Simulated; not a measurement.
# Mo2Si3La2, PBE: a self-consistent calculation at fixed positions

Program: an electronic-structure code (development build), plane waves with its own PAW datasets. The cell is a known structure type with other elements put in, then strained and with its atoms displaced. It was generated, and needn't be a real material.

## Input

Lengths are in Å, energies in eV and positions fractional. Keys for the starting density, mixing and convergence are left out.

```yaml
crystal:
  lattice:
    - [0.039451, 3.719289, -0.004262]
    - [6.58361, -1.790735, -0.199702]
    - [2.520961, 0.031159, -6.221407]
  atoms:
    - { symbol: Mo, position: [0.172184, 0.324214, 0.647958] }
    - { symbol: Mo, position: [0.857339, 0.700982, 0.337075] }
    - { symbol: Si, position: [0.001147, 0.005905, 0.010231] }
    - { symbol: La, position: [0.357657, 0.751242, 0.848525] }
    - { symbol: La, position: [0.595052, 0.199965, 0.204695] }
    - { symbol: Si, position: [0.735925, 0.51105, 0.735511] }
    - { symbol: Si, position: [0.236674, 0.496088, 0.244335] }
kpoints:
  mp_grid: { grid: [5, 3, 3], shift: [0.5, 0.5, 0.0] }
magnetization:
  spin_polarized: false
scf:
  occupations: { method: fermi_dirac, width: 0.0232 }
  lower_state_search: "off"
hamiltonian:
  pseudopotentials: { kind: paw }
  xc: pbe
basis:
  ecutwfc: 420
```

## Result

- Free energy: -24319.2420 eV per cell, -3474.1774 eV per atom (its zero depends on the PAW datasets)
- Energy extrapolated to zero smearing: -24319.2379 eV per cell
- Valence electrons: 62
- k-points at the start of the run: 23
- Spin: not polarised

Electrons near each atom are the smooth valence density's integral over a sphere (radii in Å: Mo 1.40, Si 1.40, La 1.40). The spheres may overlap, only waves up to 11 Å⁻¹ are summed, and the values aren't ionic charges.

| Atom | Electrons |
|---|---|
| Mo 1 | 12.66 |
| Mo 2 | 12.72 |
| Si 3 | 3.70 |
| La 4 | 8.48 |
| La 5 | 8.36 |
| Si 6 | 3.87 |
| Si 7 | 3.92 |

Long-wave Fourier components of the smooth valence density, as its integral over the cell times exp(-iG·r), in electrons:

| h k l | d, Å | Re | Im |
|---|---|---|---|
| 0 0 1 | 6.141 | -3.24 | -2.05 |
| 0 1 0 | 6.043 | -9.45 | 1.18 |
| 0 1 1 | 5.578 | 12.5 | -0.82 |
| 0 1 -1 | 3.636 | 1.55 | 4.59 |
| 1 0 0 | 3.573 | 4.09 | -2.14 |
| 1 -1 0 | 3.536 | 3.95 | 0.00 |
| 0 1 2 | 3.335 | -16.0 | 1.37 |
| 0 2 1 | 3.287 | -7.82 | -0.78 |
| 1 0 1 | 3.264 | 7.69 | -0.95 |
| 1 -1 -1 | 3.232 | 6.53 | -0.01 |
| 0 0 2 | 3.071 | -12.0 | 0.56 |
| 0 2 0 | 3.022 | -14.8 | -0.72 |
| 1 0 -1 | 2.938 | -18.6 | 0.00 |
| 1 -1 1 | 2.920 | -18.7 | 0.99 |

This state isn't known to be the ground state.
